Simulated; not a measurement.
# LiN6B3Eu4, a composed functional: a self-consistent calculation at fixed positions

Program: an electronic-structure code (development build), plane waves with its own PAW datasets. The cell is a slab in vacuum. It was generated, and needn't be a real material.

## Input

Lengths are in Å, energies in eV and positions fractional. Keys for the starting density, mixing and convergence are left out.

```yaml
crystal:
  lattice:
    - [6.468247, 0.0, 0.0]
    - [0.00819, 10.468373, 0.0]
    - [0.0, 0.0, 12.900982]
  atoms:
    - { symbol: Li, position: [0.729664, 0.419513, 0.202529] }
    - { symbol: "N", position: [0.84645, 0.91816, 0.109903] }
    - { symbol: "N", position: [0.261364, 0.758237, 0.037089] }
    - { symbol: "N", position: [0.929587, 0.418523, 0.050498] }
    - { symbol: "N", position: [0.515125, 0.579248, 0.121508] }
    - { symbol: "N", position: [0.26062, 0.082549, 0.034619] }
    - { symbol: "N", position: [0.512064, 0.263253, 0.126761] }
    - { symbol: B, position: [0.7269, 0.92095, 0.197779] }
    - { symbol: B, position: [0.389017, 0.671141, 0.079206] }
    - { symbol: B, position: [0.392683, 0.168473, 0.080442] }
    - { symbol: Eu, position: [0.223823, 0.915655, 0.191172] }
    - { symbol: Eu, position: [0.219929, 0.417891, 0.195379] }
    - { symbol: Eu, position: [0.884146, 0.670673, 0.080954] }
    - { symbol: Eu, position: [0.890801, 0.173116, 0.081631] }
kpoints:
  mp_grid: { grid: [3, 2, 1], shift: [0.0, 0.0, 0.0] }
magnetization:
  spin_polarized: false
scf:
  occupations: { method: cold, width: 0.1614 }
  lower_state_search: "off"
hamiltonian:
  pseudopotentials: { kind: paw }
  xc:
    exchange: { pbe: { weight: 1.0, kappa: 0.785, mu: 0.1502 } }
    correlation: pbesol
basis:
  ecutwfc: 420
```

## Result

- Free energy: -37706.8688 eV per cell, -2693.3478 eV per atom (its zero depends on the PAW datasets)
- Energy extrapolated to zero smearing: -37706.5018 eV per cell
- Valence electrons: 110
- k-points at the start of the run: 4
- Spin: not polarised

Electrons near each atom are the smooth valence density's integral over a sphere (radii in Å: Li 1.40, N 1.02, B 1.15, Eu 1.40). The spheres may overlap, only waves up to 11 Å⁻¹ are summed, and the values aren't ionic charges.

| Atom | Electrons |
|---|---|
| Li 1 | 2.57 |
| N 2 | 4.93 |
| N 3 | 4.93 |
| N 4 | 4.42 |
| N 5 | 4.91 |
| N 6 | 4.88 |
| N 7 | 4.89 |
| B 8 | 3.17 |
| B 9 | 4.24 |
| B 10 | 4.07 |
| Eu 11 | 14.64 |
| Eu 12 | 14.68 |
| Eu 13 | 14.61 |
| Eu 14 | 14.61 |

Long-wave Fourier components of the smooth valence density, as its integral over the cell times exp(-iG·r), in electrons:

| h k l | d, Å | Re | Im |
|---|---|---|---|
| 0 0 1 | 12.901 | 72.1 | -68.3 |
| 0 1 0 | 10.468 | -0.44 | 0.02 |
| 0 1 1 | 8.129 | -0.22 | 1.55 |
| 0 1 -1 | 8.129 | 0.78 | -0.74 |
| 1 0 0 | 6.468 | 19.2 | -10.6 |
| 0 0 2 | 6.450 | 5.23 | -72.2 |
| 1 0 1 | 5.782 | 3.88 | -7.91 |
| 1 0 -1 | 5.782 | 27.5 | 9.77 |
| 1 1 0 | 5.505 | 3.87 | -2.61 |
| 1 -1 0 | 5.501 | 0.75 | -4.32 |
| 0 1 2 | 5.492 | 1.30 | 2.03 |
| 0 1 -2 | 5.492 | 1.82 | 0.12 |
| 0 2 0 | 5.234 | -0.61 | 2.74 |
| 1 1 1 | 5.063 | 4.90 | -6.72 |

This state isn't known to be the ground state.
